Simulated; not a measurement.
# Y2K2S4, LDA: a self-consistent calculation at fixed positions

Program: an electronic-structure code (development build), plane waves with its own PAW datasets. The cell is strained, with displaced atoms. It was generated, and needn't be a real material.

## Input

Lengths are in Å, energies in eV and positions fractional. Keys for the starting density, mixing and convergence are left out.

```yaml
crystal:
  lattice:
    - [6.09615, 3.706528, 0.111375]
    - [-1.961456, 3.584255, -0.043199]
    - [0.104891, -2.419421, 7.395168]
  atoms:
    - { symbol: "Y", position: [0.250346, 0.701678, 0.507846] }
    - { symbol: "Y", position: [0.762994, 0.253525, 0.500229] }
    - { symbol: K, position: [0.990546, 0.989822, 0.002621] }
    - { symbol: K, position: [0.484796, 0.508997, 0.005095] }
    - { symbol: S, position: [0.110199, 0.361349, 0.705865] }
    - { symbol: S, position: [0.634988, 0.808868, 0.70429] }
    - { symbol: S, position: [0.349668, 0.087893, 0.287576] }
    - { symbol: S, position: [0.89379, 0.647241, 0.306136] }
kpoints:
  mp_grid: { grid: [3, 5, 3], shift: [0.0, 0.5, 0.5] }
magnetization:
  spin_polarized: false
scf:
  occupations: { method: fermi_dirac }
  lower_state_search: "off"
hamiltonian:
  pseudopotentials: { kind: paw }
  xc: lda
basis:
  ecutwfc: 420
```

## Result

- Free energy: -13976.7494 eV per cell, -1747.0937 eV per atom (its zero depends on the PAW datasets)
- Energy extrapolated to zero smearing: -13976.7494 eV per cell
- Valence electrons: 64
- k-points at the start of the run: 23
- Spin: not polarised

Electrons near each atom are the smooth valence density's integral over a sphere (radii in Å: Y 1.40, K 1.40, S 1.32). The spheres may overlap, only waves up to 11 Å⁻¹ are summed, and the values aren't ionic charges.

| Atom | Electrons |
|---|---|
| Y 1 | 8.80 |
| Y 2 | 8.82 |
| K 3 | 7.86 |
| K 4 | 7.84 |
| S 5 | 5.35 |
| S 6 | 5.33 |
| S 7 | 5.30 |
| S 8 | 5.35 |

Long-wave Fourier components of the smooth valence density, as the integral over the cell of the density times exp(-iG·r), in electrons:

| h k l | d, Å | Re | Im |
|---|---|---|---|
| 0 0 1 | 7.388 | -9.00 | 0.13 |
| 1 0 0 | 7.070 | 2.41 | -0.75 |
| 1 0 -1 | 5.468 | -0.21 | -0.36 |
| 1 0 1 | 4.810 | -2.42 | -0.69 |
| 0 1 -1 | 3.956 | 2.49 | 2.37 |
| 0 1 0 | 3.911 | -2.32 | 2.15 |
| 0 0 2 | 3.694 | 12.5 | -1.10 |
| 1 1 -1 | 3.568 | 2.10 | 0.38 |
| 2 0 0 | 3.535 | -0.87 | 2.64 |
| 1 0 -2 | 3.460 | 0.42 | -0.47 |
| 1 1 0 | 3.432 | 10.3 | -0.09 |
| 1 -1 0 | 3.413 | 0.97 | 2.60 |
| 2 0 -1 | 3.360 | 10.5 | 0.80 |
| 1 -1 1 | 3.347 | 10.1 | -0.13 |

This state isn't known to be the ground state.
